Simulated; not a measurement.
# Ag2InLa, r2SCAN +U: a self-consistent calculation at fixed positions

Program: an electronic-structure code (development build), plane waves with its own PAW datasets. The cell is strained, with displaced atoms. It was generated, and needn't be a real material.

## Input

Lengths are in Å, energies in eV and positions fractional. Keys for the starting density, mixing and convergence are left out.

```yaml
crystal:
  lattice:
    - [0.004907, 3.570486, 3.587123]
    - [3.573351, 0.008627, 3.583403]
    - [3.578798, 3.572213, 0.00318]
  atoms:
    - { symbol: Ag, position: [0.274876, 0.244738, 0.222714] }
    - { symbol: Ag, position: [0.746221, 0.76946, 0.749908] }
    - { symbol: In, position: [0.998855, 0.007692, 0.01132] }
    - { symbol: La, position: [0.493385, 0.517677, 0.490217] }
kpoints:
  mp_grid: { grid: [4, 5, 4], shift: [0.0, 0.5, 0.5] }
magnetization:
  spin_polarized: false
scf:
  occupations: { method: fermi_dirac }
  lower_state_search: "off"
hamiltonian:
  pseudopotentials: { kind: paw }
  xc: r2scan
  hubbard:
    projectors: all-electron-ortho-atomic
    sites: [{ species: La, l: d, u_eff: 2.95 }]
basis:
  ecutwfc: 500
```

## Result

- Free energy: -27083.2470 eV per cell, -6770.8118 eV per atom (its zero depends on the PAW datasets)
- Energy extrapolated to zero smearing: -27083.2260 eV per cell
- Valence electrons: 62
- k-points at the start of the run: 40
- Spin: not polarised

Electrons near each atom are the smooth valence density's integral over a sphere (radii in Å: Ag 1.40, In 1.40, La 1.40). The spheres may overlap, only waves up to 11 Å⁻¹ are summed, and the values aren't ionic charges.

| Atom | Electrons |
|---|---|
| Ag 1 | 18.16 |
| Ag 2 | 18.15 |
| In 3 | 11.49 |
| La 4 | 8.18 |

Eigenvalues of the Hubbard occupation matrices (for one spin):

- La 4 5d: 0.20 0.21 0.24 0.25 0.26

Long-wave Fourier components of the smooth valence density, as the integral over the cell of the density times exp(-iG·r), in electrons:

| h k l | d, Å | Re | Im |
|---|---|---|---|
| 1 1 1 | 4.134 | 1.21 | -0.97 |
| 0 0 1 | 4.129 | 6.05 | -0.83 |
| 1 0 0 | 4.127 | 0.77 | -0.01 |
| 0 1 0 | 4.121 | 5.87 | 0.11 |
| 1 1 0 | 3.584 | -14.3 | 2.42 |
| 0 1 1 | 3.574 | -14.1 | -2.46 |
| 1 0 1 | 3.567 | -14.5 | -0.58 |
| 1 0 -1 | 2.531 | 30.5 | -2.84 |
| 2 1 1 | 2.531 | 30.9 | -2.57 |
| 1 2 1 | 2.530 | 30.7 | -2.85 |
| 1 1 2 | 2.528 | 30.6 | 0.32 |
| 0 1 -1 | 2.526 | 30.7 | -3.18 |
| 1 -1 0 | 2.521 | 30.6 | 0.30 |
| 2 2 1 | 2.161 | 4.40 | -0.81 |

This state isn't known to be the ground state.
